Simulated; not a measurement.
# SGd2, a composed functional: a self-consistent calculation at fixed positions

Program: an electronic-structure code (development build), plane waves with its own PAW datasets. The cell is a known structure type with other elements put in, then strained and with its atoms displaced. It was generated, and needn't be a real material.

## Input

Lengths are in Å, energies in eV and positions fractional. Keys for the starting density, mixing and convergence are left out.

```yaml
crystal:
  lattice:
    - [0.011092, 3.678058, 3.705823]
    - [3.69321, 0.056277, 3.660638]
    - [3.736657, 3.67632, 0.01283]
  atoms:
    - { symbol: S, position: [0.915505, 0.003964, 0.0201] }
    - { symbol: Gd, position: [0.238118, 0.241819, 0.250126] }
    - { symbol: Gd, position: [0.792008, 0.699394, 0.762988] }
kpoints:
  mp_grid: { grid: [4, 4, 4], shift: [0.0, 0.5, 0.5] }
magnetization:
  spin_polarized: false
scf:
  occupations: { method: fermi_dirac }
  lower_state_search: "off"
hamiltonian:
  pseudopotentials: { kind: paw }
  xc:
    exchange: { pbe: { weight: 1.0, kappa: 1.192, mu: 0.1056 } }
    correlation: pbe
basis:
  ecutwfc: 420
```

## Result

- Free energy: -19256.8374 eV per cell, -6418.9458 eV per atom (its zero depends on the PAW datasets)
- Energy extrapolated to zero smearing: -19255.9577 eV per cell
- Valence electrons: 42
- k-points at the start of the run: 32
- Spin: not polarised

Electrons near each atom are the smooth valence density's integral over a sphere (radii in Å: S 1.32, Gd 1.40). The spheres may overlap, only waves up to 11 Å⁻¹ are summed, and the values aren't ionic charges.

| Atom | Electrons |
|---|---|
| S 1 | 5.21 |
| Gd 2 | 15.81 |
| Gd 3 | 15.81 |

Long-wave Fourier components of the smooth valence density, as its integral over the cell times exp(-iG·r), in electrons:

| h k l | d, Å | Re | Im |
|---|---|---|---|
| 1 1 1 | 4.278 | 1.61 | 1.39 |
| 1 0 0 | 4.261 | 7.85 | 1.61 |
| 0 0 1 | 4.258 | 5.00 | -0.54 |
| 0 1 0 | 4.191 | 0.40 | -0.77 |
| 0 1 1 | 3.709 | -20.6 | -4.07 |
| 1 1 0 | 3.676 | -21.2 | -0.42 |
| 1 0 1 | 3.648 | -20.2 | 4.67 |
| 1 0 -1 | 2.623 | 20.2 | 0.22 |
| 1 1 2 | 2.621 | 20.6 | 0.65 |
| 2 1 1 | 2.611 | 19.3 | 0.72 |
| 1 2 1 | 2.599 | 19.9 | 4.97 |
| 1 -1 0 | 2.582 | 18.6 | -3.86 |
| 0 1 -1 | 2.569 | 19.5 | 4.24 |
| 0 1 2 | 2.243 | 1.93 | -0.27 |

This state isn't known to be the ground state.
